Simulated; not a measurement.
# Rh3GaYb, r2SCAN: a self-consistent calculation at fixed positions

Program: an electronic-structure code (development build), plane waves with its own PAW datasets. The cell is a known structure type with other elements put in, then strained and with its atoms displaced. It was generated, and needn't be a real material.

## Input

Lengths are in Å, energies in eV and positions fractional. Keys for the starting density, mixing and convergence are left out.

```yaml
crystal:
  lattice:
    - [4.29246, 0.024553, 0.013858]
    - [0.024553, 4.318196, 0.018952]
    - [0.013858, 0.018952, 4.352263]
  atoms:
    - { symbol: Rh, position: [0.000239, 0.447182, 0.506215] }
    - { symbol: Rh, position: [0.506017, 0.019497, 0.518044] }
    - { symbol: Rh, position: [0.511352, 0.530119, 0.017514] }
    - { symbol: Ga, position: [0.502516, 0.540295, 0.550392] }
    - { symbol: Yb, position: [0.024668, 0.000579, 0.978703] }
kpoints:
  mp_grid: { grid: [4, 4, 4], shift: [0.0, 0.5, 0.0] }
magnetization:
  spin_polarized: false
scf:
  occupations: { method: fermi_dirac }
  lower_state_search: standard
hamiltonian:
  pseudopotentials: { kind: paw }
  xc: r2scan
basis:
  ecutwfc: 500
```

## Result

- Free energy: -36841.0499 eV per cell, -7368.2100 eV per atom (its zero depends on the PAW datasets)
- Energy extrapolated to zero smearing: -36840.8795 eV per cell
- Valence electrons: 88
- k-points at the start of the run: 32
- Spin: not polarised

Electrons near each atom are the smooth valence density's integral over a sphere (radii in Å: Rh 1.40, Ga 1.40, Yb 1.40). The spheres may overlap, only waves up to 11 Å⁻¹ are summed, and the values aren't ionic charges.

| Atom | Electrons |
|---|---|
| Rh 1 | 16.57 |
| Rh 2 | 16.67 |
| Rh 3 | 16.65 |
| Ga 4 | 14.47 |
| Yb 5 | 22.04 |

Long-wave Fourier components of the smooth valence density, as its integral over the cell times exp(-iG·r), in electrons:

| h k l | d, Å | Re | Im |
|---|---|---|---|
| 0 0 1 | 4.352 | -4.35 | 6.56 |
| 0 1 0 | 4.318 | -3.50 | -0.89 |
| 1 0 0 | 4.292 | -4.89 | -1.39 |
| 0 1 1 | 3.079 | 13.6 | 6.14 |
| 1 0 1 | 3.066 | 14.4 | -2.61 |
| 1 1 0 | 3.062 | 14.7 | -9.72 |
| 0 1 -1 | 3.052 | 13.9 | 3.23 |
| 1 0 -1 | 3.046 | 13.7 | -1.99 |
| 1 -1 0 | 3.027 | 14.9 | 3.59 |
| 1 1 1 | 2.517 | 33.6 | 1.06 |
| 1 1 -1 | 2.491 | 31.8 | -3.07 |
| 1 -1 -1 | 2.487 | 33.0 | -7.15 |
| 1 -1 1 | 2.483 | 32.4 | -3.03 |
| 0 0 2 | 2.176 | 40.7 | -4.91 |

This state isn't known to be the ground state.
